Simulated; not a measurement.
# Si4Cl12, r2SCAN: a self-consistent calculation at fixed positions

Program: an electronic-structure code (development build), plane waves with its own PAW datasets. The cell is a slab in vacuum. It was generated, and needn't be a real material.

## Input

Lengths are in Å, energies in eV and positions fractional. Keys for the starting density, mixing and convergence are left out.

```yaml
crystal:
  lattice:
    - [6.232496, 0.0, 0.0]
    - [0.007349, -6.710674, 0.0]
    - [0.0, 0.0, 23.138034]
  atoms:
    - { symbol: Si, position: [0.071489, 0.263932, 0.121267] }
    - { symbol: Si, position: [0.610181, 0.257365, 0.346009] }
    - { symbol: Si, position: [0.594866, 0.7306, 0.03958] }
    - { symbol: Si, position: [0.116998, 0.778232, 0.275999] }
    - { symbol: Cl, position: [0.948776, 0.278035, 0.194422] }
    - { symbol: Cl, position: [0.446456, 0.275162, 0.425738] }
    - { symbol: Cl, position: [0.263167, 0.748312, 0.040194] }
    - { symbol: Cl, position: [0.767172, 0.731189, 0.264758] }
    - { symbol: Cl, position: [0.930065, 0.253603, 0.036585] }
    - { symbol: Cl, position: [0.463953, 0.265501, 0.278026] }
    - { symbol: Cl, position: [0.257455, 0.756373, 0.201705] }
    - { symbol: Cl, position: [0.771604, 0.738913, 0.432999] }
    - { symbol: Cl, position: [0.442706, 0.241532, 0.116564] }
    - { symbol: Cl, position: [0.938069, 0.255132, 0.347381] }
    - { symbol: Cl, position: [0.74544, 0.726456, 0.123844] }
    - { symbol: Cl, position: [0.273947, 0.75592, 0.357807] }
kpoints:
  mp_grid: { grid: [3, 3, 1], shift: [0.5, 0.5, 0.0] }
magnetization:
  spin_polarized: false
scf:
  occupations: { method: fermi_dirac }
  lower_state_search: "off"
hamiltonian:
  pseudopotentials: { kind: paw }
  xc: r2scan
basis:
  ecutwfc: 500
```

## Result

- Free energy: -15566.6406 eV per cell, -972.9150 eV per atom (its zero depends on the PAW datasets)
- Energy extrapolated to zero smearing: -15566.4840 eV per cell
- Valence electrons: 100
- k-points at the start of the run: 5
- Spin: not polarised

Electrons near each atom are the smooth valence density's integral over a sphere (radii in Å: Si 1.40, Cl 1.28). The spheres may overlap, only waves up to 11 Å⁻¹ are summed, and the values aren't ionic charges.

| Atom | Electrons |
|---|---|
| Si 1 | 3.82 |
| Si 2 | 4.21 |
| Si 3 | 3.23 |
| Si 4 | 3.77 |
| Cl 5 | 6.40 |
| Cl 6 | 6.16 |
| Cl 7 | 6.27 |
| Cl 8 | 6.20 |
| Cl 9 | 6.20 |
| Cl 10 | 6.42 |
| Cl 11 | 6.35 |
| Cl 12 | 6.09 |
| Cl 13 | 6.16 |
| Cl 14 | 6.23 |
| Cl 15 | 6.24 |
| Cl 16 | 6.17 |

Long-wave Fourier components of the smooth valence density, as its integral over the cell times exp(-iG·r), in electrons:

| h k l | d, Å | Re | Im |
|---|---|---|---|
| 0 0 1 | 23.138 | 8.89 | -67.1 |
| 0 0 2 | 11.569 | -7.04 | -1.76 |
| 0 0 3 | 7.713 | 9.11 | -18.9 |
| 0 1 0 | 6.711 | -4.41 | 0.81 |
| 0 1 1 | 6.445 | -0.42 | 3.76 |
| 0 1 -1 | 6.445 | 0.28 | -1.96 |
| 1 0 0 | 6.232 | -0.55 | 2.03 |
| 1 0 1 | 6.018 | 5.90 | -3.93 |
| 1 0 -1 | 6.018 | 4.43 | -3.30 |
| 0 1 2 | 5.805 | 0.70 | 0.97 |
| 0 1 -2 | 5.805 | -0.62 | 0.36 |
| 0 0 4 | 5.785 | -5.16 | -5.98 |
| 1 0 2 | 5.487 | -4.18 | -2.06 |
| 1 0 -2 | 5.487 | -1.25 | 5.07 |

This state isn't known to be the ground state.
